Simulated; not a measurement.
# AgCrSe2, a composed functional: a self-consistent calculation at fixed positions

Program: an electronic-structure code (development build), plane waves with its own PAW datasets. The cell is a known structure type with other elements put in, then strained and with its atoms displaced. It was generated, and needn't be a real material.

## Input

Lengths are in Å, energies in eV and positions fractional. Keys for the starting density, mixing and convergence are left out.

```yaml
crystal:
  lattice:
    - [1.773486, 3.179205, -0.0252]
    - [-1.779454, 3.18265, -0.033694]
    - [0.01857, -2.186993, 7.228428]
  atoms:
    - { symbol: Ag, position: [0.156611, 0.156447, 0.46633], spin: 0.0 }
    - { symbol: Cr, position: [0.019467, 0.98625, 0.996131], spin: 3.0 }
    - { symbol: Se, position: [0.274551, 0.275439, 0.822117], spin: 0.0 }
    - { symbol: Se, position: [0.71683, 0.747384, 0.197873], spin: 0.0 }
kpoints:
  mp_grid: { grid: [4, 4, 2], shift: [0, 0, 0] }
magnetization:
  spin_polarized: true
scf:
  occupations: { method: cold, width: 0.0387 }
hamiltonian:
  pseudopotentials: { kind: paw }
  xc:
    exchange: pbe
    correlation: pbe
    exx: { coeff: 0.447, omega: 0.263 }
basis:
  ecutwfc: 420
```

## Result

The hybrid ran on the mesh above. Its free energy and density were then corrected to a 6×6×3 mesh, by adding the change that a PBE run showed between the two meshes.

- Free energy: -21918.9240 eV per cell, -5479.7310 eV per atom (its zero depends on the PAW datasets)
- Valence electrons: 65
- k-points at the start of the run: 20
- Spin: collinear
- Total spin moment of the cell: about 3.0 μB

Electrons near each atom are the smooth valence density's integral over a sphere (radii in Å: Ag 1.40, Cr 1.40, Se 1.40). The spheres may overlap, only waves up to 11 Å⁻¹ are summed, and the values aren't ionic charges. The spin moments are the program's own, from other spheres that don't overlap.

| Atom | Electrons | Spin moment, μB |
|---|---|---|
| Ag 1 | 17.96 | -0.01 |
| Cr 2 | 13.39 | 2.92 |
| Se 3 | 15.32 | -0.11 |
| Se 4 | 15.23 | -0.08 |

Long-wave Fourier components of the smooth valence density, as its integral over the cell times exp(-iG·r), in electrons:

| h k l | d, Å | Re | Im |
|---|---|---|---|
| 0 0 1 | 7.208 | 6.96 | -4.07 |
| 0 0 2 | 3.604 | 6.13 | 8.46 |
| 1 1 -1 | 3.155 | 14.4 | 10.2 |
| 0 1 0 | 3.067 | 14.6 | -9.78 |
| 1 0 0 | 3.066 | 12.5 | -12.0 |
| 1 1 0 | 3.036 | -16.8 | -11.2 |
| 0 1 -1 | 2.994 | -16.2 | 12.5 |
| 1 0 -1 | 2.983 | -16.7 | 8.47 |
| 1 1 -2 | 2.764 | 18.0 | -7.45 |
| 1 0 1 | 2.683 | 17.2 | 6.68 |
| 0 1 1 | 2.677 | 17.9 | 6.68 |
| 1 1 1 | 2.540 | -1.50 | 12.1 |
| 0 1 -2 | 2.538 | -2.25 | -11.3 |
| 1 0 -2 | 2.525 | -0.83 | -14.0 |

This state isn't known to be the ground state.
